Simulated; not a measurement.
# Pd4MgIn, PBE: a self-consistent calculation at fixed positions

Program: an electronic-structure code (development build), plane waves with its own PAW datasets. The cell is a known structure type with other elements put in, then strained and with its atoms displaced. It was generated, and needn't be a real material.

## Input

Lengths are in Å, energies in eV and positions fractional. Keys for the starting density, mixing and convergence are left out.

```yaml
crystal:
  lattice:
    - [0.049347, 3.662244, 3.644043]
    - [3.687842, 0.058571, 3.634819]
    - [3.703765, 3.668943, 0.042648]
  atoms:
    - { symbol: Pd, position: [0.637979, 0.628371, 0.627791] }
    - { symbol: Pd, position: [0.102317, 0.601321, 0.650435] }
    - { symbol: Pd, position: [0.681968, 0.591064, 0.113966] }
    - { symbol: Pd, position: [0.631168, 0.078871, 0.641723] }
    - { symbol: Mg, position: [0.001776, 0.999082, 0.995315] }
    - { symbol: In, position: [0.185359, 0.260095, 0.297305] }
kpoints:
  mp_grid: { grid: [4, 4, 4], shift: [0.5, 0.0, 0.5] }
magnetization:
  spin_polarized: false
scf:
  occupations: { method: fermi_dirac }
  lower_state_search: "off"
hamiltonian:
  pseudopotentials: { kind: paw }
  xc: pbe
basis:
  ecutwfc: 420
```

## Result

- Free energy: -35412.8561 eV per cell, -5902.1427 eV per atom (its zero depends on the PAW datasets)
- Energy extrapolated to zero smearing: -35412.7777 eV per cell
- Valence electrons: 95
- k-points at the start of the run: 32
- Spin: not polarised

Electrons near each atom are the smooth valence density's integral over a sphere (radii in Å: Pd 1.40, Mg 1.40, In 1.40). The spheres may overlap, only waves up to 11 Å⁻¹ are summed, and the values aren't ionic charges.

| Atom | Electrons |
|---|---|
| Pd 1 | 17.69 |
| Pd 2 | 17.79 |
| Pd 3 | 17.74 |
| Pd 4 | 17.70 |
| Mg 5 | 8.94 |
| In 6 | 11.52 |

Long-wave Fourier components of the smooth valence density, as its integral over the cell times exp(-iG·r), in electrons:

| h k l | d, Å | Re | Im |
|---|---|---|---|
| 1 1 1 | 4.263 | -9.23 | -13.6 |
| 0 0 1 | 4.197 | -11.2 | 14.7 |
| 1 0 0 | 4.187 | -1.58 | 16.9 |
| 0 1 0 | 4.173 | -13.3 | 10.2 |
| 0 1 1 | 3.671 | -7.39 | 2.62 |
| 1 0 1 | 3.636 | -0.24 | -1.15 |
| 1 1 0 | 3.618 | -10.9 | -3.76 |
| 1 1 2 | 2.606 | 13.0 | 0.34 |
| 1 2 1 | 2.588 | 13.6 | 1.42 |
| 2 1 1 | 2.583 | 12.0 | -0.99 |
| 1 0 -1 | 2.565 | 12.7 | 5.12 |
| 1 -1 0 | 2.560 | 11.1 | 0.07 |
| 0 1 -1 | 2.546 | 13.1 | -1.00 |
| 1 2 2 | 2.228 | 17.6 | -15.0 |

This state isn't known to be the ground state.
